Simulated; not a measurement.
# H4B8N4, r2SCAN: a self-consistent calculation at fixed positions

Program: an electronic-structure code (development build), plane waves with its own PAW datasets. The cell is a known structure type with other elements put in, then strained and with its atoms displaced. It was generated, and needn't be a real material.

## Input

Lengths are in Å, energies in eV and positions fractional. Keys for the starting density, mixing and convergence are left out.

```yaml
crystal:
  lattice:
    - [-0.004546, 3.743658, 3.740621]
    - [3.766041, -0.013925, 3.750001]
    - [3.764245, 3.751241, -0.012129]
  atoms:
    - { symbol: H, position: [0.022905, 0.951076, 0.993508] }
    - { symbol: H, position: [0.498827, 0.973605, 0.037561] }
    - { symbol: H, position: [0.072027, 0.023354, 0.440534] }
    - { symbol: H, position: [0.008647, 0.508902, 0.999806] }
    - { symbol: B, position: [0.226327, 0.263088, 0.252012] }
    - { symbol: B, position: [0.306816, 0.736435, 0.726166] }
    - { symbol: B, position: [0.320412, 0.252596, 0.678606] }
    - { symbol: B, position: [0.738183, 0.259985, 0.747968] }
    - { symbol: B, position: [0.76585, 0.250508, 0.256867] }
    - { symbol: B, position: [0.744059, 0.758572, 0.745322] }
    - { symbol: B, position: [0.2644, 0.719083, 0.25069] }
    - { symbol: B, position: [0.785418, 0.743533, 0.234179] }
    - { symbol: "N", position: [0.460353, 0.53434, 0.484376] }
    - { symbol: "N", position: [0.999361, 0.492227, 0.497071] }
    - { symbol: "N", position: [0.505447, 0.497979, 0.020548] }
    - { symbol: "N", position: [0.499271, 0.991755, 0.499667] }
kpoints:
  mp_grid: { grid: [4, 4, 4], shift: [0.5, 0.0, 0.0] }
magnetization:
  spin_polarized: false
scf:
  occupations: { method: fermi_dirac }
  lower_state_search: "off"
hamiltonian:
  pseudopotentials: { kind: paw }
  xc: r2scan
basis:
  ecutwfc: 500
```

## Result

- Free energy: -2833.0557 eV per cell, -177.0660 eV per atom (its zero depends on the PAW datasets)
- Energy extrapolated to zero smearing: -2833.0163 eV per cell
- Valence electrons: 48
- k-points at the start of the run: 32
- Spin: not polarised

Electrons near each atom are the smooth valence density's integral over a sphere (radii in Å: H 0.66, B 1.15, N 1.02). The spheres may overlap, only waves up to 11 Å⁻¹ are summed, and the values aren't ionic charges.

| Atom | Electrons |
|---|---|
| H 1 | 0.59 |
| H 2 | 0.57 |
| H 3 | 0.64 |
| H 4 | 0.59 |
| B 5 | 2.68 |
| B 6 | 2.88 |
| B 7 | 2.96 |
| B 8 | 2.43 |
| B 9 | 2.45 |
| B 10 | 2.51 |
| B 11 | 3.03 |
| B 12 | 2.56 |
| N 13 | 5.18 |
| N 14 | 5.02 |
| N 15 | 5.01 |
| N 16 | 5.07 |

Long-wave Fourier components of the smooth valence density, as its integral over the cell times exp(-iG·r), in electrons:

| h k l | d, Å | Re | Im |
|---|---|---|---|
| 0 1 0 | 4.349 | -7.11 | 1.12 |
| 0 0 1 | 4.346 | -7.50 | -1.65 |
| 1 0 0 | 4.334 | -7.31 | -1.18 |
| 1 1 1 | 4.327 | 6.48 | -0.14 |
| 0 1 1 | 3.767 | -0.16 | 1.20 |
| 1 0 1 | 3.754 | -0.23 | 0.94 |
| 1 1 0 | 3.751 | -0.01 | -0.17 |
| 1 -1 0 | 2.662 | -0.29 | 1.51 |
| 0 1 -1 | 2.661 | 0.08 | -0.51 |
| 1 0 -1 | 2.659 | 0.75 | 2.12 |
| 1 2 1 | 2.657 | -0.13 | 1.01 |
| 1 1 2 | 2.657 | -0.30 | 0.36 |
| 2 1 1 | 2.646 | -0.19 | 2.29 |
| 0 2 1 | 2.272 | -4.06 | 0.25 |

This state isn't known to be the ground state.
